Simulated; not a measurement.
# AlBiO4, a composed functional: a self-consistent calculation at fixed positions

Program: an electronic-structure code (development build), plane waves with its own PAW datasets. The cell is a known structure type with other elements put in, then strained and with its atoms displaced. It was generated, and needn't be a real material.

## Input

Lengths are in Å, energies in eV and positions fractional. Keys for the starting density, mixing and convergence are left out.

```yaml
crystal:
  lattice:
    - [-2.612401, 2.539901, 3.522174]
    - [2.572911, -2.581604, 3.523807]
    - [2.62686, 2.596063, -3.552948]
  atoms:
    - { symbol: Al, position: [0.993471, 0.999543, 0.990285] }
    - { symbol: Bi, position: [0.277548, 0.746333, 0.495256] }
    - { symbol: O, position: [0.391229, 0.341114, 0.521617] }
    - { symbol: O, position: [0.656505, 0.155041, 0.036447] }
    - { symbol: O, position: [0.834336, 0.860404, 0.49214] }
    - { symbol: O, position: [0.115195, 0.611454, 0.983993] }
kpoints:
  mp_grid: { grid: [3, 3, 3], shift: [0, 0, 0] }
magnetization:
  spin_polarized: false
scf:
  occupations: { method: fermi_dirac }
hamiltonian:
  pseudopotentials: { kind: paw }
  xc:
    exchange: pbe
    correlation: pbe
    exx: [{ coeff: 0.339, omega: 1.035 }, { coeff: 0.085 }]
basis:
  ecutwfc: 420
```

## Result

The hybrid ran on the mesh above. Its free energy and density were then corrected to a 4×4×5 mesh, by adding the change that a PBE run showed between the two meshes.

- Free energy: -15200.2712 eV per cell, -2533.3785 eV per atom (its zero depends on the PAW datasets)
- Valence electrons: 42
- k-points at the start of the run: 14
- Spin: not polarised

Electrons near each atom are the smooth valence density's integral over a sphere (radii in Å: Al 1.40, Bi 1.40, O 0.95). The spheres may overlap, only waves up to 11 Å⁻¹ are summed, and the values aren't ionic charges.

| Atom | Electrons |
|---|---|
| Al 1 | 2.39 |
| Bi 2 | 12.76 |
| O 3 | 5.50 |
| O 4 | 5.53 |
| O 5 | 5.51 |
| O 6 | 5.56 |

Long-wave Fourier components of the smooth valence density, as its integral over the cell times exp(-iG·r), in electrons:

| h k l | d, Å | Re | Im |
|---|---|---|---|
| 1 0 -1 | 4.206 | 3.46 | 9.06 |
| 0 1 -1 | 4.174 | -0.23 | -9.02 |
| 0 1 0 | 4.161 | 0.19 | 8.71 |
| 1 0 0 | 4.127 | -1.16 | -7.66 |
| 0 0 1 | 3.664 | -8.58 | -0.41 |
| 1 -1 0 | 3.644 | -8.53 | 1.29 |
| 1 1 -1 | 3.523 | -4.99 | 1.86 |
| 1 -1 -1 | 2.600 | -9.22 | -1.62 |
| 1 -1 1 | 2.568 | -8.77 | 0.47 |
| 1 1 -2 | 2.560 | 4.14 | 14.0 |
| 0 2 -1 | 2.533 | 9.03 | -14.9 |
| 2 0 -1 | 2.532 | 7.17 | -17.5 |
| 1 1 0 | 2.519 | 5.72 | 14.1 |
| 1 0 -2 | 2.218 | -1.99 | -6.06 |

This state isn't known to be the ground state.
